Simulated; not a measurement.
# Cu2Er2As4, r2SCAN +U: a self-consistent calculation at fixed positions

Program: an electronic-structure code (development build), plane waves with its own PAW datasets. The cell is a crystal's, with a point defect. It was generated, and needn't be a real material.

## Input

Lengths are in Å, energies in eV and positions fractional. Keys for the starting density, mixing and convergence are left out.

```yaml
crystal:
  lattice:
    - [3.799991, -0.00142, -0.008264]
    - [-0.00142, 3.791531, 0.02298]
    - [-0.020959, 0.05828, 9.699725]
  atoms:
    - { symbol: Cu, position: [0.262434, 0.242616, 0.215901] }
    - { symbol: Er, position: [0.782546, 0.751602, 0.769505] }
    - { symbol: As, position: [0.729864, 0.260371, 0.005518] }
    - { symbol: As, position: [0.252943, 0.764249, 0.99586] }
    - { symbol: As, position: [0.773375, 0.746823, 0.337805] }
    - { symbol: As, position: [0.255526, 0.234558, 0.664389] }
    - { symbol: Er, position: [0.734786, 0.23769, 0.492192] }
    - { symbol: Cu, position: [0.238888, 0.754457, 0.497471] }
kpoints:
  mp_grid: { grid: [5, 5, 2], shift: [0.5, 0.0, 0.0] }
magnetization:
  spin_polarized: false
scf:
  occupations: { method: fermi_dirac }
hamiltonian:
  pseudopotentials: { kind: paw }
  xc: r2scan
  hubbard:
    projectors: all-electron-ortho-atomic
    sites:
      - { species: Cu, l: d, u_eff: 1.11 }
      - { species: Er, l: f, u_eff: 2.52 }
basis:
  ecutwfc: 500
```

## Result

- Free energy: -56912.8277 eV per cell, -7114.1035 eV per atom (its zero depends on the PAW datasets)
- Energy extrapolated to zero smearing: -56912.7102 eV per cell
- Valence electrons: 142
- k-points at the start of the run: 26
- Spin: not polarised

Electrons near each atom are the smooth valence density's integral over a sphere (radii in Å: Cu 1.40, Er 1.40, As 1.40). The spheres may overlap, only waves up to 11 Å⁻¹ are summed, and the values aren't ionic charges.

| Atom | Electrons |
|---|---|
| Cu 1 | 18.18 |
| Er 2 | 20.16 |
| As 3 | 14.09 |
| As 4 | 14.10 |
| As 5 | 14.47 |
| As 6 | 14.67 |
| Er 7 | 20.76 |
| Cu 8 | 19.08 |

Eigenvalues of the Hubbard occupation matrices (for one spin):

- Cu 1 3d: 0.96 0.98 0.98 0.98 0.99
- Er 2 4f: 0.02 0.86 0.97 0.98 0.99 1.00 1.00
- Er 7 4f: 0.02 0.79 0.98 0.99 0.99 0.99 0.99
- Cu 8 3d: 0.96 0.97 0.97 0.97 0.98

Long-wave Fourier components of the smooth valence density, as the integral over the cell of the density times exp(-iG·r), in electrons:

| h k l | d, Å | Re | Im |
|---|---|---|---|
| 0 0 1 | 9.699 | -19.1 | 1.39 |
| 0 0 2 | 4.850 | 15.5 | -0.33 |
| 1 0 0 | 3.800 | 1.31 | 0.85 |
| 0 1 0 | 3.791 | 3.83 | -0.03 |
| 0 1 1 | 3.546 | -14.9 | -0.49 |
| 1 0 -1 | 3.543 | 8.82 | -4.78 |
| 1 0 1 | 3.533 | -12.2 | 0.83 |
| 0 1 -1 | 3.517 | 11.5 | -1.66 |
| 0 0 3 | 3.233 | -2.71 | -5.84 |
| 0 1 2 | 3.005 | -27.2 | -1.48 |
| 1 0 -2 | 2.997 | 23.0 | -3.32 |
| 1 0 2 | 2.985 | -31.2 | 2.29 |
| 0 1 -2 | 2.970 | 28.3 | 0.75 |
| 1 -1 0 | 2.685 | -0.25 | -11.1 |

This state isn't known to be the ground state. Spin polarisation was switched off, and a magnetic state may lie much lower.
